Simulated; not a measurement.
# Mo4Se8Ga, a composed functional: a self-consistent calculation at fixed positions

Program: an electronic-structure code (development build), plane waves with its own PAW datasets. The cell matches entry 4003989 of the Crystallography Open Database, at 0.985 times its volume per atom.

## Input

Lengths are in Å, energies in eV and positions fractional. Keys for the starting density, mixing and convergence are left out.

```yaml
crystal:
  lattice:
    - [0.0, 5.06321415, 5.06321415]
    - [5.06321415, 0.0, 5.06321415]
    - [5.06321415, 5.06321415, 0.0]
  atoms:
    - { symbol: Mo, position: [0.39927, 0.39927, 0.39927] }
    - { symbol: Mo, position: [0.80219, 0.39927, 0.39927] }
    - { symbol: Mo, position: [0.39927, 0.39927, 0.80219] }
    - { symbol: Mo, position: [0.39927, 0.80219, 0.39927] }
    - { symbol: Se, position: [0.63623, 0.63623, 0.63623] }
    - { symbol: Se, position: [0.09131, 0.63623, 0.63623] }
    - { symbol: Se, position: [0.63623, 0.63623, 0.09131] }
    - { symbol: Se, position: [0.63623, 0.09131, 0.63623] }
    - { symbol: Se, position: [0.13645, 0.13645, 0.13645] }
    - { symbol: Se, position: [0.59065, 0.13645, 0.13645] }
    - { symbol: Se, position: [0.13645, 0.13645, 0.59065] }
    - { symbol: Se, position: [0.13645, 0.59065, 0.13645] }
    - { symbol: Ga, position: [0.0, 0.0, 0.0] }
kpoints:
  mp_grid: { grid: [3, 3, 3], shift: [0.0, 0.0, 0.0] }
magnetization:
  spin_polarized: false
scf:
  occupations: { method: fermi_dirac, width: 0.0575 }
  lower_state_search: "off"
hamiltonian:
  pseudopotentials: { kind: paw }
  xc: { exchange: { slater: 0.36, pbe: 0.64 }, correlation: pbe }
basis:
  ecutwfc: 420
```

## Result

- Free energy: -66741.0096 eV per cell, -5133.9238 eV per atom (its zero depends on the PAW datasets)
- Energy extrapolated to zero smearing: -66740.9494 eV per cell
- Valence electrons: 197
- k-points at the start of the run: 4
- Spin: not polarised

Electrons near each atom are the smooth valence density's integral over a sphere (radii in Å: Mo 1.40, Se 1.40, Ga 1.40). The spheres may overlap, only waves up to 11 Å⁻¹ are summed, and the values aren't ionic charges.

| Atom | Electrons |
|---|---|
| Mo 1 | 12.88 |
| Mo 2 | 12.88 |
| Mo 3 | 12.88 |
| Mo 4 | 12.88 |
| Se 5 | 15.28 |
| Se 6 | 15.28 |
| Se 7 | 15.28 |
| Se 8 | 15.28 |
| Se 9 | 15.13 |
| Se 10 | 15.13 |
| Se 11 | 15.13 |
| Se 12 | 15.13 |
| Ga 13 | 12.26 |

Long-wave Fourier components of the smooth valence density, as its integral over the cell times exp(-iG·r), in electrons:

| h k l | d, Å | Re | Im |
|---|---|---|---|
| 0 0 1 | 5.846 | -13.3 | -9.78 |
| 0 1 0 | 5.846 | -13.3 | -9.78 |
| 1 0 0 | 5.846 | -13.3 | -9.78 |
| 1 1 1 | 5.846 | -13.3 | 9.78 |
| 0 1 1 | 5.063 | 8.98 | 0.00 |
| 1 0 1 | 5.063 | 8.98 | 0.00 |
| 1 1 0 | 5.063 | 8.98 | 0.00 |
| 0 1 -1 | 3.580 | 15.0 | 0.00 |
| 1 0 -1 | 3.580 | 15.0 | 0.00 |
| 1 1 2 | 3.580 | 15.0 | 0.00 |
| 1 2 1 | 3.580 | 15.0 | 0.00 |
| 1 -1 0 | 3.580 | 15.0 | 0.00 |
| 2 1 1 | 3.580 | 15.0 | 0.00 |
| 0 1 2 | 3.053 | 15.6 | -10.3 |

This state isn't known to be the ground state.
